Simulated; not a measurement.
# Dy2Te2, r2SCAN: a self-consistent calculation at fixed positions

Program: an electronic-structure code (development build), plane waves with its own PAW datasets. The cell is a known structure type with other elements put in, at an estimated volume. It was generated, and needn't be a real material.

## Input

Lengths are in Å, energies in eV and positions fractional. Keys for the starting density, mixing and convergence are left out.

```yaml
crystal:
  lattice:
    - [4.15367538, 0.0, 0.0]
    - [-2.0768372, 3.59719216, 0.0]
    - [0.0, 0.0, 6.98314197]
  atoms:
    - { symbol: Dy, position: [0.3333, 0.6667, 0.25] }
    - { symbol: Dy, position: [0.6666, 0.3333, 0.75] }
    - { symbol: Te, position: [0.0, 0.0, 0.0] }
    - { symbol: Te, position: [0.0, 0.0, 0.5] }
kpoints:
  mp_grid: { grid: [5, 5, 3], shift: [0.0, 0.0, 0.0] }
magnetization:
  spin_polarized: true
scf:
  occupations: { method: gaussian, width: 0.2578 }
hamiltonian:
  pseudopotentials: { kind: paw }
  xc: r2scan
basis:
  ecutwfc: 500
```

## Result

- Free energy: -35231.7918 eV per cell, -8807.9480 eV per atom (its zero depends on the PAW datasets)
- Energy extrapolated to zero smearing: -35231.6663 eV per cell
- Valence electrons: 72
- k-points at the start of the run: 38 (the crystal's symmetry wasn't imposed)
- Spin: collinear
- Total spin moment of the cell: about 0.0 μB

Electrons near each atom are the smooth valence density's integral over a sphere (radii in Å: Dy 1.40, Te 1.40). The spheres may overlap, only waves up to 11 Å⁻¹ are summed, and the values aren't ionic charges. The spin moments are the program's own, from other spheres that don't overlap.

| Atom | Electrons | Spin moment, μB |
|---|---|---|
| Dy 1 | 17.96 | -4.58 |
| Dy 2 | 17.96 | 4.58 |
| Te 3 | 14.46 | 0.00 |
| Te 4 | 14.46 | 0.00 |

Long-wave Fourier components of the smooth valence density, as the integral over the cell of the density times exp(-iG·r), in electrons:

| h k l | d, Å | Re | Im |
|---|---|---|---|
| 0 1 0 | 3.597 | 7.64 | 0.01 |
| 1 0 0 | 3.597 | 7.63 | 0.00 |
| 1 -1 0 | 3.597 | 7.63 | -0.01 |
| 0 0 2 | 3.492 | -6.50 | 0.00 |
| 0 1 1 | 3.198 | 22.8 | 0.00 |
| 0 1 -1 | 3.198 | -22.8 | 0.00 |
| 1 0 1 | 3.198 | -22.8 | -0.01 |
| 1 0 -1 | 3.198 | 22.8 | 0.01 |
| 1 -1 1 | 3.198 | 22.8 | 0.01 |
| 1 -1 -1 | 3.198 | -22.8 | -0.01 |
| 0 1 2 | 2.505 | 26.7 | -0.01 |
| 0 1 -2 | 2.505 | 26.7 | -0.01 |
| 1 0 2 | 2.505 | 26.7 | 0.00 |
| 1 0 -2 | 2.505 | 26.7 | 0.00 |

This state isn't known to be the ground state. An open f shell has many self-consistent states, and a run often ends in a higher one.
